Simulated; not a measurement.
# Si6Dy3Ir6, r2SCAN: a self-consistent calculation at fixed positions

Program: an electronic-structure code (development build), plane waves with its own PAW datasets. The cell is a slab in vacuum. It was generated, and needn't be a real material.

## Input

Lengths are in Å, energies in eV and positions fractional. Keys for the starting density, mixing and convergence are left out.

```yaml
crystal:
  lattice:
    - [5.621134, 0.0, 0.0]
    - [-1.543368, -3.814477, 0.0]
    - [0.0, 0.0, 24.151298]
  atoms:
    - { symbol: Si, position: [0.794558, 0.387102, 0.023187] }
    - { symbol: Si, position: [0.099141, 0.55095, 0.17841] }
    - { symbol: Si, position: [0.376712, 0.693748, 0.340757] }
    - { symbol: Si, position: [0.489691, 0.747292, 0.133018] }
    - { symbol: Si, position: [0.871145, 0.958722, 0.305135] }
    - { symbol: Si, position: [0.118519, 0.079287, 0.461858] }
    - { symbol: Dy, position: [0.157265, 0.081601, 0.086884] }
    - { symbol: Dy, position: [0.453506, 0.234698, 0.243109] }
    - { symbol: Dy, position: [0.748322, 0.3925, 0.403804] }
    - { symbol: Ir, position: [0.55208, 0.803742, 0.036517] }
    - { symbol: Ir, position: [0.903935, 0.99169, 0.199278] }
    - { symbol: Ir, position: [0.183652, 0.107491, 0.354683] }
    - { symbol: Ir, position: [0.752472, 0.362165, 0.120036] }
    - { symbol: Ir, position: [0.038497, 0.5948, 0.274679] }
    - { symbol: Ir, position: [0.355766, 0.70396, 0.44603] }
kpoints:
  mp_grid: { grid: [4, 5, 1], shift: [0.5, 0.5, 0.0] }
magnetization:
  spin_polarized: false
scf:
  occupations: { method: fermi_dirac, width: 0.01 }
  lower_state_search: standard
hamiltonian:
  pseudopotentials: { kind: paw }
  xc: r2scan
basis:
  ecutwfc: 500
```

## Result

- Free energy: -107373.2275 eV per cell, -7158.2152 eV per atom (its zero depends on the PAW datasets)
- Energy extrapolated to zero smearing: -107373.2188 eV per cell
- Valence electrons: 186
- k-points at the start of the run: 10
- Spin: not polarised

Electrons near each atom are the smooth valence density's integral over a sphere (radii in Å: Si 1.40, Dy 1.40, Ir 1.40). The spheres may overlap, only waves up to 11 Å⁻¹ are summed, and the values aren't ionic charges.

| Atom | Electrons |
|---|---|
| Si 1 | 3.53 |
| Si 2 | 4.46 |
| Si 3 | 4.01 |
| Si 4 | 3.89 |
| Si 5 | 4.73 |
| Si 6 | 3.31 |
| Dy 7 | 17.87 |
| Dy 8 | 17.84 |
| Dy 9 | 17.76 |
| Ir 10 | 16.03 |
| Ir 11 | 16.28 |
| Ir 12 | 16.60 |
| Ir 13 | 16.31 |
| Ir 14 | 16.47 |
| Ir 15 | 15.95 |

Long-wave Fourier components of the smooth valence density, as its integral over the cell times exp(-iG·r), in electrons:

| h k l | d, Å | Re | Im |
|---|---|---|---|
| 0 0 1 | 24.151 | 7.61 | -123 |
| 0 0 2 | 12.076 | -8.18 | -3.21 |
| 0 0 3 | 8.050 | 4.03 | -40.0 |
| 0 0 4 | 6.038 | -5.88 | -1.45 |
| 1 0 0 | 5.211 | 4.34 | -3.78 |
| 1 0 1 | 5.094 | -3.68 | 1.35 |
| 1 0 -1 | 5.094 | 2.01 | 26.6 |
| 0 0 5 | 4.830 | 5.46 | -35.5 |
| 1 0 2 | 4.784 | -7.99 | -1.14 |
| 1 0 -2 | 4.784 | -34.2 | 4.42 |
| 1 0 3 | 4.374 | 0.25 | -0.41 |
| 1 0 -3 | 4.374 | -6.72 | -16.9 |
| 0 0 6 | 4.025 | -36.2 | -5.78 |
| 1 0 4 | 3.945 | -30.7 | -13.6 |

This state isn't known to be the ground state.
